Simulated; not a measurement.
# Li6Ag4Ge6, BLYP: a self-consistent calculation at fixed positions

Program: an electronic-structure code (development build), plane waves with its own PAW datasets. The cell is strained, with displaced atoms. It was generated, and needn't be a real material.

## Input

Lengths are in Å, energies in eV and positions fractional. Keys for the starting density, mixing and convergence are left out.

```yaml
crystal:
  lattice:
    - [6.199999, -0.028124, 0.075051]
    - [-0.028124, 6.459256, 0.023143]
    - [0.075586, 0.023308, 6.408734]
  atoms:
    - { symbol: Li, position: [0.758959, 0.250588, 0.238491] }
    - { symbol: Li, position: [0.239925, 0.743122, 0.749356] }
    - { symbol: Ag, position: [0.023216, 0.992158, 0.99713] }
    - { symbol: Ag, position: [0.496836, 0.973742, 0.492419] }
    - { symbol: Ag, position: [0.496889, 0.477648, 0.982868] }
    - { symbol: Ag, position: [0.994046, 0.519361, 0.49187] }
    - { symbol: Ge, position: [0.253466, 0.265524, 0.241328] }
    - { symbol: Ge, position: [0.253555, 0.244285, 0.749006] }
    - { symbol: Ge, position: [0.759992, 0.743014, 0.73839] }
    - { symbol: Ge, position: [0.768798, 0.762797, 0.265218] }
    - { symbol: Li, position: [0.024157, 0.991838, 0.50281] }
    - { symbol: Li, position: [0.505927, 0.021304, 0.9994] }
    - { symbol: Li, position: [0.504319, 0.507455, 0.519158] }
    - { symbol: Li, position: [0.002394, 0.512531, 0.980174] }
    - { symbol: Ge, position: [0.268899, 0.756283, 0.233945] }
    - { symbol: Ge, position: [0.745094, 0.247267, 0.73387] }
kpoints:
  mp_grid: { grid: [3, 3, 3], shift: [0.0, 0.5, 0.5] }
magnetization:
  spin_polarized: false
scf:
  occupations: { method: methfessel_paxton, width: 0.1761 }
  lower_state_search: "off"
hamiltonian:
  pseudopotentials: { kind: paw }
  xc: blyp
basis:
  ecutwfc: 420
```

## Result

- Free energy: -57485.1283 eV per cell, -3592.8205 eV per atom (its zero depends on the PAW datasets)
- Energy extrapolated to zero smearing: -57485.1252 eV per cell
- Valence electrons: 178
- k-points at the start of the run: 14
- Spin: not polarised

Electrons near each atom are the smooth valence density's integral over a sphere (radii in Å: Li 1.40, Ag 1.40, Ge 1.40). The spheres may overlap, only waves up to 11 Å⁻¹ are summed, and the values aren't ionic charges.

| Atom | Electrons |
|---|---|
| Li 1 | 2.65 |
| Li 2 | 2.78 |
| Ag 3 | 18.19 |
| Ag 4 | 18.20 |
| Ag 5 | 18.24 |
| Ag 6 | 18.24 |
| Ge 7 | 12.90 |
| Ge 8 | 12.93 |
| Ge 9 | 12.95 |
| Ge 10 | 12.94 |
| Li 11 | 2.81 |
| Li 12 | 2.79 |
| Li 13 | 2.80 |
| Li 14 | 2.72 |
| Ge 15 | 12.95 |
| Ge 16 | 12.91 |

Long-wave Fourier components of the smooth valence density, as its integral over the cell times exp(-iG·r), in electrons:

| h k l | d, Å | Re | Im |
|---|---|---|---|
| 0 1 0 | 6.459 | 0.31 | 3.48 |
| 0 0 1 | 6.407 | -1.41 | 1.21 |
| 1 0 0 | 6.199 | -0.07 | -2.80 |
| 0 1 1 | 4.566 | 19.3 | -8.66 |
| 0 1 -1 | 4.532 | -18.9 | -4.49 |
| 1 0 1 | 4.509 | -18.9 | -8.21 |
| 1 -1 0 | 4.492 | 18.6 | -6.58 |
| 1 1 0 | 4.452 | -18.4 | 2.17 |
| 1 0 -1 | 4.403 | 18.0 | -6.12 |
| 1 -1 1 | 3.700 | 50.6 | -0.82 |
| 1 1 1 | 3.695 | 50.5 | 5.85 |
| 1 -1 -1 | 3.658 | 43.2 | -7.13 |
| 1 1 -1 | 3.619 | 49.0 | -0.14 |
| 0 2 0 | 3.229 | -4.95 | 7.55 |

This state isn't known to be the ground state.
